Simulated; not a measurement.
# Fe2PrGe2, PBE: a self-consistent calculation at fixed positions

Program: an electronic-structure code (development build), plane waves with its own PAW datasets. The cell is a slab in vacuum. It was generated, and needn't be a real material.

## Input

Lengths are in Å, energies in eV and positions fractional. Keys for the starting density, mixing and convergence are left out.

```yaml
crystal:
  lattice:
    - [5.972942, 0.0, 0.0]
    - [1.318779, 3.788394, 0.0]
    - [0.0, 0.0, 14.215164]
  atoms:
    - { symbol: Fe, position: [0.776501, 0.611817, 0.245734] }
    - { symbol: Fe, position: [0.638424, 0.174226, 0.116774] }
    - { symbol: Pr, position: [0.172541, 0.911301, 0.16919] }
    - { symbol: Ge, position: [0.255941, 0.388313, 0.013808] }
    - { symbol: Ge, position: [0.820138, 0.604628, 0.082464] }
kpoints:
  mp_grid: { grid: [3, 5, 1], shift: [0.0, 0.5, 0.0] }
magnetization:
  spin_polarized: false
scf:
  occupations: { method: fermi_dirac }
  lower_state_search: "off"
hamiltonian:
  pseudopotentials: { kind: paw }
  xc: pbe
basis:
  ecutwfc: 420
```

## Result

- Free energy: -24480.0444 eV per cell, -4896.0089 eV per atom (its zero depends on the PAW datasets)
- Energy extrapolated to zero smearing: -24479.6888 eV per cell
- Valence electrons: 73
- k-points at the start of the run: 8
- Spin: not polarised

Electrons near each atom are the smooth valence density's integral over a sphere (radii in Å: Fe 1.40, Pr 1.40, Ge 1.40). The spheres may overlap, only waves up to 11 Å⁻¹ are summed, and the values aren't ionic charges.

| Atom | Electrons |
|---|---|
| Fe 1 | 15.26 |
| Fe 2 | 15.64 |
| Pr 3 | 10.41 |
| Ge 4 | 12.72 |
| Ge 5 | 13.22 |

Long-wave Fourier components of the smooth valence density, as its integral over the cell times exp(-iG·r), in electrons:

| h k l | d, Å | Re | Im |
|---|---|---|---|
| 0 0 1 | 14.215 | 43.8 | -45.0 |
| 0 0 2 | 7.108 | 0.22 | -38.4 |
| 1 0 0 | 5.641 | 2.53 | 15.4 |
| 1 0 1 | 5.243 | 17.9 | -0.78 |
| 1 0 -1 | 5.243 | -18.9 | 4.51 |
| 0 0 3 | 4.738 | -6.85 | -11.9 |
| 1 0 2 | 4.418 | 8.54 | -13.4 |
| 1 0 -2 | 4.418 | -14.9 | -15.4 |
| 0 1 0 | 3.788 | -14.5 | 0.29 |
| 1 1 0 | 3.771 | -14.8 | 3.62 |
| 0 1 1 | 3.661 | -2.03 | -1.99 |
| 0 1 -1 | 3.661 | -14.9 | -12.8 |
| 1 1 1 | 3.645 | -13.4 | 17.2 |
| 1 1 -1 | 3.645 | -3.51 | 4.41 |

This state isn't known to be the ground state.
